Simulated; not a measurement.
# F5Cs2MnK, PBE: a self-consistent calculation at fixed positions

Program: an electronic-structure code (development build), plane waves with its own PAW datasets. The cell is a crystal's, with a point defect. It was generated, and needn't be a real material.

## Input

Lengths are in Å, energies in eV and positions fractional. Keys for the starting density, mixing and convergence are left out.

```yaml
crystal:
  lattice:
    - [0.062761, 6.362282, -0.240478]
    - [6.13818, 0.062761, -0.233489]
    - [3.271624, 3.388797, -4.804471]
  atoms:
    - { symbol: F, position: [0.211957, 0.207208, 0.56824] }
    - { symbol: F, position: [0.786694, 0.77748, 0.442095] }
    - { symbol: F, position: [0.215335, 0.210351, 0.992192] }
    - { symbol: F, position: [0.210361, 0.780458, 0.002388] }
    - { symbol: F, position: [0.796017, 0.794255, 0.991004] }
    - { symbol: Cs, position: [0.248736, 0.745871, 0.501382] }
    - { symbol: Cs, position: [0.766709, 0.250812, 0.484836] }
    - { symbol: Mn, position: [0.000762, 0.001943, 0.001844] }
    - { symbol: K, position: [0.49617, 0.504104, 0.003725] }
kpoints:
  mp_grid: { grid: [4, 4, 4], shift: [0.5, 0.5, 0.0] }
magnetization:
  spin_polarized: false
scf:
  occupations: { method: fermi_dirac }
  lower_state_search: "off"
hamiltonian:
  pseudopotentials: { kind: paw }
  xc: pbe
basis:
  ecutwfc: 420
```

## Result

- Free energy: -20826.1023 eV per cell, -2314.0114 eV per atom (its zero depends on the PAW datasets)
- Energy extrapolated to zero smearing: -20825.8964 eV per cell
- Valence electrons: 77
- k-points at the start of the run: 32
- Spin: not polarised

Electrons near each atom are the smooth valence density's integral over a sphere (radii in Å: F 0.96, Cs 1.40, Mn 1.40, K 1.40). The spheres may overlap, only waves up to 11 Å⁻¹ are summed, and the values aren't ionic charges.

| Atom | Electrons |
|---|---|
| F 1 | 6.69 |
| F 2 | 6.69 |
| F 3 | 6.73 |
| F 4 | 6.72 |
| F 5 | 6.72 |
| Cs 6 | 6.70 |
| Cs 7 | 6.71 |
| Mn 8 | 15.23 |
| K 9 | 7.89 |

Long-wave Fourier components of the smooth valence density, as its integral over the cell times exp(-iG·r), in electrons:

| h k l | d, Å | Re | Im |
|---|---|---|---|
| 1 0 1 | 5.399 | 12.7 | -6.70 |
| 0 1 1 | 5.265 | 12.4 | 6.68 |
| 1 0 0 | 5.031 | 14.4 | -6.71 |
| 0 1 0 | 4.914 | 13.1 | 6.54 |
| 0 0 1 | 4.548 | 15.7 | 0.20 |
| 1 1 1 | 4.443 | 16.4 | -0.08 |
| 1 -1 0 | 4.373 | 28.2 | -2.45 |
| 1 1 2 | 3.362 | 8.49 | -0.62 |
| 2 0 1 | 3.174 | 19.0 | -3.15 |
| 1 -1 -1 | 3.154 | 18.2 | -3.27 |
| 1 -1 1 | 3.150 | 18.1 | -1.16 |
| 0 2 1 | 3.062 | 18.1 | 2.26 |
| 1 1 0 | 3.021 | 7.41 | -0.12 |
| 1 0 2 | 2.820 | 3.07 | -4.86 |

This state isn't known to be the ground state.
